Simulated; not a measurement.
# Li4Se2, revPBE: a self-consistent calculation at fixed positions

Program: an electronic-structure code (development build), plane waves with its own PAW datasets. The cell is a known structure type with other elements put in, at an estimated volume, with no exact symmetry. It was generated, and needn't be a real material.

## Input

Lengths are in Å, energies in eV and positions fractional. Keys for the starting density, mixing and convergence are left out.

```yaml
crystal:
  lattice:
    - [-5.86440037, 2.98571264, 2.90376474]
    - [2.93449093, 0.01456483, 2.89378139]
    - [2.90242357, 2.87952621, 0.04663319]
  atoms:
    - { symbol: Li, position: [0.131509, 0.332353, 0.437087] }
    - { symbol: Li, position: [0.639291, 0.956548, 0.870403] }
    - { symbol: Li, position: [0.374455, 0.089858, 0.156137] }
    - { symbol: Li, position: [0.85053, 0.572376, 0.698999] }
    - { symbol: Se, position: [0.013726, 0.031837, 0.97578] }
    - { symbol: Se, position: [0.495234, 0.427792, 0.559768] }
kpoints:
  mp_grid: { grid: [3, 5, 5], shift: [0.5, 0.0, 0.5] }
magnetization:
  spin_polarized: false
scf:
  occupations: { method: fermi_dirac }
  lower_state_search: "off"
hamiltonian:
  pseudopotentials: { kind: paw }
  xc: revpbe
basis:
  ecutwfc: 420
```

## Result

- Free energy: -11774.1730 eV per cell, -1962.3622 eV per atom (its zero depends on the PAW datasets)
- Energy extrapolated to zero smearing: -11774.1730 eV per cell
- Valence electrons: 44
- k-points at the start of the run: 38
- Spin: not polarised

Electrons near each atom are the smooth valence density's integral over a sphere (radii in Å: Li 1.40, Se 1.40). The spheres may overlap, only waves up to 11 Å⁻¹ are summed, and the values aren't ionic charges.

| Atom | Electrons |
|---|---|
| Li 1 | 3.14 |
| Li 2 | 3.16 |
| Li 3 | 3.02 |
| Li 4 | 2.94 |
| Se 5 | 15.23 |
| Se 6 | 15.27 |

Long-wave Fourier components of the smooth valence density, as its integral over the cell times exp(-iG·r), in electrons:

| h k l | d, Å | Re | Im |
|---|---|---|---|
| 1 0 0 | 6.785 | -0.23 | -1.39 |
| 1 -1 -1 | 3.520 | -0.90 | -0.04 |
| 0 1 0 | 3.471 | 1.80 | -9.11 |
| 0 0 1 | 3.458 | 0.70 | 7.20 |
| 2 0 0 | 3.393 | 22.4 | -1.39 |
| 0 1 1 | 3.372 | 24.5 | 0.15 |
| 1 -1 0 | 3.348 | 21.4 | -3.72 |
| 1 0 -1 | 3.300 | 23.1 | 2.09 |
| 2 -1 -1 | 2.925 | 14.4 | -2.93 |
| 1 0 1 | 2.901 | 13.8 | -1.15 |
| 1 1 0 | 2.884 | 13.0 | 1.33 |
| 1 1 1 | 2.685 | -0.37 | -1.76 |
| 2 -1 0 | 2.684 | 1.91 | 3.59 |
| 2 0 -1 | 2.639 | 0.00 | -5.85 |

This state isn't known to be the ground state.
